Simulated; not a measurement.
# Hg2Ge2Li2, a composed functional: a self-consistent calculation at fixed positions

Program: an electronic-structure code (development build), plane waves with its own PAW datasets. The cell is a known structure type with other elements put in, at an estimated volume. It was generated, and needn't be a real material.

## Input

Lengths are in Å, energies in eV and positions fractional. Keys for the starting density, mixing and convergence are left out.

```yaml
crystal:
  lattice:
    - [4.409018, 0.0, 0.0]
    - [-2.204509, 3.818326, 0.0]
    - [0.0, 0.0, 7.163202]
  atoms:
    - { symbol: Hg, position: [0.3333, 0.6667, 0.059] }
    - { symbol: Hg, position: [0.6666, 0.3333, 0.559] }
    - { symbol: Ge, position: [0.3333, 0.6667, 0.444] }
    - { symbol: Ge, position: [0.6666, 0.3333, 0.944] }
    - { symbol: Li, position: [0.0, 0.0, 0.247] }
    - { symbol: Li, position: [0.0, 0.0, 0.747] }
kpoints:
  mp_grid: { grid: [5, 5, 3], shift: [0.0, 0.0, 0.5] }
magnetization:
  spin_polarized: false
scf:
  occupations: { method: fermi_dirac }
  lower_state_search: "off"
hamiltonian:
  pseudopotentials: { kind: paw }
  xc: { exchange: { b88: 0.88, rpw86: 0.12 }, correlation: lyp }
basis:
  ecutwfc: 420
```

## Result

- Free energy: -36717.3978 eV per cell, -6119.5663 eV per atom (its zero depends on the PAW datasets)
- Energy extrapolated to zero smearing: -36717.3655 eV per cell
- Valence electrons: 74
- k-points at the start of the run: 24
- Spin: not polarised

Electrons near each atom are the smooth valence density's integral over a sphere (radii in Å: Hg 1.40, Ge 1.40, Li 1.40). The spheres may overlap, only waves up to 11 Å⁻¹ are summed, and the values aren't ionic charges.

| Atom | Electrons |
|---|---|
| Hg 1 | 18.72 |
| Hg 2 | 18.72 |
| Ge 3 | 12.92 |
| Ge 4 | 12.92 |
| Li 5 | 2.52 |
| Li 6 | 2.52 |

Long-wave Fourier components of the smooth valence density, as its integral over the cell times exp(-iG·r), in electrons:

| h k l | d, Å | Re | Im |
|---|---|---|---|
| 0 1 0 | 3.818 | -21.6 | 0.00 |
| 1 0 0 | 3.818 | -21.6 | -0.01 |
| 1 -1 0 | 3.818 | -21.6 | -0.01 |
| 0 0 2 | 3.582 | 33.1 | -5.64 |
| 0 1 1 | 3.369 | 14.7 | 5.29 |
| 0 1 -1 | 3.369 | -14.7 | 5.29 |
| 1 0 1 | 3.369 | -14.7 | -5.29 |
| 1 0 -1 | 3.369 | 14.7 | -5.29 |
| 1 -1 1 | 3.369 | 14.7 | 5.29 |
| 1 -1 -1 | 3.369 | -14.7 | 5.29 |
| 0 1 2 | 2.612 | -18.2 | 1.50 |
| 0 1 -2 | 2.612 | -18.2 | -1.50 |
| 1 0 2 | 2.612 | -18.2 | 1.50 |
| 1 0 -2 | 2.612 | -18.2 | -1.51 |

This state isn't known to be the ground state.
